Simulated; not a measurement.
# Pd2LaAl3, PBE: a self-consistent calculation at fixed positions

Program: an electronic-structure code (development build), plane waves with its own PAW datasets. The cell matches entry 1522022 of the Crystallography Open Database, at 1.038 times its volume per atom.

## Input

Lengths are in Å, energies in eV and positions fractional. Keys for the starting density, mixing and convergence are left out.

```yaml
crystal:
  lattice:
    - [5.576885, 0.0, 0.0]
    - [-2.788443, 4.829728, 0.0]
    - [0.0, 0.0, 4.279416]
  atoms:
    - { symbol: Pd, position: [0.3333, 0.6667, 0.0] }
    - { symbol: Pd, position: [0.6666, 0.3333, 0.0] }
    - { symbol: La, position: [0.0, 0.0, 0.0] }
    - { symbol: Al, position: [0.5, 0.0, 0.5] }
    - { symbol: Al, position: [0.5, 0.5, 0.5] }
    - { symbol: Al, position: [0.0, 0.5, 0.5] }
kpoints:
  mp_grid: { grid: [4, 4, 4], shift: [0.0, 0.0, 0.0] }
magnetization:
  spin_polarized: false
scf:
  occupations: { method: fermi_dirac }
  lower_state_search: "off"
hamiltonian:
  pseudopotentials: { kind: paw }
  xc: pbe
basis:
  ecutwfc: 420
```

## Result

- Free energy: -21813.2584 eV per cell, -3635.5431 eV per atom (its zero depends on the PAW datasets)
- Energy extrapolated to zero smearing: -21813.1794 eV per cell
- Valence electrons: 56
- k-points at the start of the run: 21
- Spin: not polarised

Electrons near each atom are the smooth valence density's integral over a sphere (radii in Å: Pd 1.40, La 1.40, Al 1.40). The spheres may overlap, only waves up to 11 Å⁻¹ are summed, and the values aren't ionic charges.

| Atom | Electrons |
|---|---|
| Pd 1 | 17.39 |
| Pd 2 | 17.39 |
| La 3 | 8.18 |
| Al 4 | 2.17 |
| Al 5 | 2.17 |
| Al 6 | 2.17 |

Long-wave Fourier components of the smooth valence density, as its integral over the cell times exp(-iG·r), in electrons:

| h k l | d, Å | Re | Im |
|---|---|---|---|
| 0 1 0 | 4.830 | -9.59 | 0.00 |
| 1 0 0 | 4.830 | -9.60 | 0.00 |
| 1 -1 0 | 4.830 | -9.60 | 0.00 |
| 0 0 1 | 4.279 | 31.2 | 0.00 |
| 0 1 1 | 3.203 | -7.16 | 0.00 |
| 0 1 -1 | 3.203 | -7.16 | 0.00 |
| 1 0 1 | 3.203 | -7.17 | 0.00 |
| 1 0 -1 | 3.203 | -7.17 | 0.00 |
| 1 -1 1 | 3.203 | -7.17 | 0.00 |
| 1 -1 -1 | 3.203 | -7.17 | 0.00 |
| 1 1 0 | 2.788 | 25.0 | 0.01 |
| 1 -2 0 | 2.788 | 25.0 | 0.01 |
| 2 -1 0 | 2.788 | 25.0 | 0.01 |
| 0 2 0 | 2.415 | -6.74 | 0.00 |

This state isn't known to be the ground state.
